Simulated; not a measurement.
# Hg2Lu2, r2SCANh: a self-consistent calculation at fixed positions

Program: an electronic-structure code (development build), plane waves with its own PAW datasets. The cell is strained, with displaced atoms. It was generated, and needn't be a real material.

## Input

Lengths are in Å, energies in eV and positions fractional. Keys for the starting density, mixing and convergence are left out.

```yaml
crystal:
  lattice:
    - [3.647663, 0.131641, -3.665836]
    - [0.031029, 3.579251, -0.100613]
    - [3.547489, -0.069584, 3.565662]
  atoms:
    - { symbol: Hg, position: [0.99414, 0.007432, 0.025869] }
    - { symbol: Hg, position: [0.495754, 0.047796, 0.493176] }
    - { symbol: Lu, position: [0.004812, 0.470741, 0.509279] }
    - { symbol: Lu, position: [0.518942, 0.549764, 0.977397] }
kpoints:
  mp_grid: { grid: [2, 3, 2], shift: [0, 0, 0] }
magnetization:
  spin_polarized: false
scf:
  occupations: { method: fermi_dirac }
hamiltonian:
  pseudopotentials: { kind: paw }
  xc: r2scanh
basis:
  ecutwfc: 500
```

## Result

The hybrid ran on the mesh above. Its free energy and density were then corrected to a 4×5×4 mesh, by adding the change that an r2SCAN run showed between the two meshes.

- Free energy: -57138.9983 eV per cell, -14284.7496 eV per atom (its zero depends on the PAW datasets)
- Valence electrons: 90
- k-points at the start of the run: 8
- Spin: not polarised

Electrons near each atom are the smooth valence density's integral over a sphere (radii in Å: Hg 1.40, Lu 1.40). The spheres may overlap, only waves up to 11 Å⁻¹ are summed, and the values aren't ionic charges.

| Atom | Electrons |
|---|---|
| Hg 1 | 18.80 |
| Hg 2 | 18.80 |
| Lu 3 | 22.80 |
| Lu 4 | 22.78 |

Long-wave Fourier components of the smooth valence density, as its integral over the cell times exp(-iG·r), in electrons:

| h k l | d, Å | Re | Im |
|---|---|---|---|
| 1 0 0 | 5.166 | 0.14 | 2.06 |
| 0 0 1 | 5.028 | -0.39 | 0.81 |
| 1 0 -1 | 3.611 | -8.60 | 6.98 |
| 1 0 1 | 3.596 | -9.05 | 0.43 |
| 0 1 0 | 3.575 | -8.44 | -2.56 |
| 1 1 0 | 3.013 | -0.91 | -6.54 |
| 0 1 -1 | 2.952 | 1.87 | 17.1 |
| 0 1 1 | 2.877 | 0.25 | 5.53 |
| 1 -1 0 | 2.872 | 0.67 | 3.89 |
| 1 1 -1 | 2.614 | 49.7 | -6.95 |
| 2 0 0 | 2.583 | 52.3 | -3.23 |
| 1 1 1 | 2.556 | 51.1 | -7.23 |
| 1 -1 1 | 2.515 | 49.4 | 3.90 |
| 0 0 2 | 2.514 | 50.2 | 0.03 |

This state isn't known to be the ground state.
